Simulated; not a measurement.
# Li4Co2Sn2Se8, a composed functional: a self-consistent calculation at fixed positions

Program: an electronic-structure code (development build), plane waves with its own PAW datasets. The cell is a known structure type with other elements put in, then strained and with its atoms displaced. It was generated, and needn't be a real material.

## Input

Lengths are in Å, energies in eV and positions fractional. Keys for the starting density, mixing and convergence are left out.

```yaml
crystal:
  lattice:
    - [6.555694, 0.044142, 0.035911]
    - [0.046424, 6.651577, 0.000745]
    - [0.037594, 0.000834, 7.970808]
  atoms:
    - { symbol: Li, position: [0.377876, 0.155704, 0.36453] }
    - { symbol: Li, position: [0.879938, 0.837458, 0.853534] }
    - { symbol: Li, position: [0.375385, 0.670598, 0.085954] }
    - { symbol: Li, position: [0.850997, 0.335606, 0.589926] }
    - { symbol: Co, position: [0.364939, 0.665617, 0.607286] }
    - { symbol: Co, position: [0.869733, 0.32998, 0.107569] }
    - { symbol: Sn, position: [0.866938, 0.832029, 0.376828] }
    - { symbol: Sn, position: [0.35816, 0.17801, 0.861994] }
    - { symbol: Se, position: [0.488585, 0.825403, 0.367256] }
    - { symbol: Se, position: [0.980932, 0.176017, 0.872813] }
    - { symbol: Se, position: [0.489539, 0.34006, 0.60981] }
    - { symbol: Se, position: [0.999146, 0.645016, 0.116136] }
    - { symbol: Se, position: [0.483222, 0.845412, 0.867623] }
    - { symbol: Se, position: [0.979063, 0.154576, 0.352125] }
    - { symbol: Se, position: [0.008702, 0.671202, 0.608799] }
    - { symbol: Se, position: [0.506021, 0.315543, 0.095308] }
kpoints:
  mp_grid: { grid: [3, 3, 3], shift: [0.0, 0.5, 0.5] }
magnetization:
  spin_polarized: false
scf:
  occupations: { method: fermi_dirac, width: 0.1341 }
  lower_state_search: "off"
hamiltonian:
  pseudopotentials: { kind: paw }
  xc: { exchange: rpw86, correlation: vwn5 }
basis:
  ecutwfc: 420
```

## Result

- Free energy: -67797.7483 eV per cell, -4237.3593 eV per atom (its zero depends on the PAW datasets)
- Energy extrapolated to zero smearing: -67797.2703 eV per cell
- Valence electrons: 202
- k-points at the start of the run: 14
- Spin: not polarised

Electrons near each atom are the smooth valence density's integral over a sphere (radii in Å: Li 1.40, Co 1.39, Sn 1.40, Se 1.40). The spheres may overlap, only waves up to 11 Å⁻¹ are summed, and the values aren't ionic charges.

| Atom | Electrons |
|---|---|
| Li 1 | 2.97 |
| Li 2 | 2.95 |
| Li 3 | 3.09 |
| Li 4 | 2.99 |
| Co 5 | 16.64 |
| Co 6 | 16.78 |
| Sn 7 | 12.65 |
| Sn 8 | 12.68 |
| Se 9 | 15.20 |
| Se 10 | 15.25 |
| Se 11 | 15.26 |
| Se 12 | 15.19 |
| Se 13 | 15.28 |
| Se 14 | 15.33 |
| Se 15 | 15.32 |
| Se 16 | 15.31 |

Long-wave Fourier components of the smooth valence density, as its integral over the cell times exp(-iG·r), in electrons:

| h k l | d, Å | Re | Im |
|---|---|---|---|
| 0 0 1 | 7.971 | 0.92 | 0.22 |
| 0 1 0 | 6.651 | -3.97 | -1.81 |
| 1 0 0 | 6.555 | 0.45 | -0.58 |
| 0 1 1 | 5.107 | -2.62 | -34.2 |
| 0 1 -1 | 5.106 | 2.72 | -31.7 |
| 1 0 1 | 5.088 | 29.6 | -15.0 |
| 1 0 -1 | 5.038 | -18.0 | 28.0 |
| 1 1 0 | 4.701 | 8.68 | -3.13 |
| 1 -1 0 | 4.637 | -11.7 | 6.17 |
| 1 1 1 | 4.062 | -16.0 | -12.3 |
| 1 1 -1 | 4.036 | -7.92 | -15.1 |
| 1 -1 1 | 4.021 | -12.8 | -6.43 |
| 1 -1 -1 | 3.996 | -13.6 | -12.8 |
| 0 0 2 | 3.985 | 10.6 | -6.90 |

This state isn't known to be the ground state.
